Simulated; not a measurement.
# K2Cu2O4, PBE +U: a self-consistent calculation at fixed positions

Program: an electronic-structure code (development build), plane waves with its own PAW datasets. The cell matches entry 1527505 of the Crystallography Open Database, at 1.028 times its volume per atom.

## Input

Lengths are in Å, energies in eV and positions fractional. Keys for the starting density, mixing and convergence are left out.

```yaml
crystal:
  lattice:
    - [2.20538338, 5.92980657, 0.0]
    - [2.20538338, -5.92980657, 0.0]
    - [0.0, 0.0, -5.47056198]
  atoms:
    - { symbol: K, position: [0.3, 0.7, 0.75] }
    - { symbol: K, position: [0.7, 0.3, 0.25] }
    - { symbol: Cu, position: [0.0, 0.0, 0.75] }
    - { symbol: Cu, position: [0.0, 0.0, 0.25] }
    - { symbol: O, position: [0.106, 0.894, 0.0] }
    - { symbol: O, position: [0.894, 0.106, 0.5] }
    - { symbol: O, position: [0.894, 0.106, 0.0] }
    - { symbol: O, position: [0.106, 0.894, 0.5] }
kpoints:
  mp_grid: { grid: [4, 4, 4], shift: [0.0, 0.0, 0.5] }
magnetization:
  spin_polarized: true
scf:
  occupations: { method: fermi_dirac }
hamiltonian:
  pseudopotentials: { kind: paw }
  xc: pbe
  hubbard:
    projectors: all-electron-ortho-atomic
    sites: [{ species: Cu, l: d, u_eff: 6.59 }]
basis:
  ecutwfc: 420
```

## Result

- Free energy: -18590.4564 eV per cell, -2323.8070 eV per atom (its zero depends on the PAW datasets)
- Energy extrapolated to zero smearing: -18590.4552 eV per cell
- Valence electrons: 80
- k-points at the start of the run: 14
- Spin: collinear, with every site's spin moment under 0.01 μB

Electrons near each atom are the smooth valence density's integral over a sphere (radii in Å: K 1.40, Cu 1.40, O 0.95). The spheres may overlap, only waves up to 11 Å⁻¹ are summed, and the values aren't ionic charges.

| Atom | Electrons |
|---|---|
| K 1 | 7.87 |
| K 2 | 7.87 |
| Cu 3 | 19.70 |
| Cu 4 | 19.70 |
| O 5 | 5.59 |
| O 6 | 5.59 |
| O 7 | 5.59 |
| O 8 | 5.59 |

Long-wave Fourier components of the smooth valence density, as its integral over the cell times exp(-iG·r), in electrons:

| h k l | d, Å | Re | Im |
|---|---|---|---|
| 1 -1 0 | 5.930 | 28.2 | 0.00 |
| 0 1 0 | 4.134 | 44.8 | 0.00 |
| 1 0 0 | 4.134 | 44.8 | 0.00 |
| 1 -1 1 | 4.021 | -7.39 | 0.00 |
| 1 -1 -1 | 4.021 | 7.39 | 0.00 |
| 0 1 1 | 3.298 | -10.5 | 0.00 |
| 0 1 -1 | 3.298 | 10.5 | 0.00 |
| 1 0 1 | 3.298 | 10.5 | 0.00 |
| 1 0 -1 | 3.298 | -10.5 | 0.00 |
| 2 -2 0 | 2.965 | 15.7 | 0.00 |
| 1 -2 0 | 2.944 | 29.2 | 0.00 |
| 2 -1 0 | 2.944 | 29.2 | 0.00 |
| 0 0 2 | 2.735 | -20.0 | 0.00 |
| 2 -2 1 | 2.607 | 8.39 | 0.00 |

This state isn't known to be the ground state.
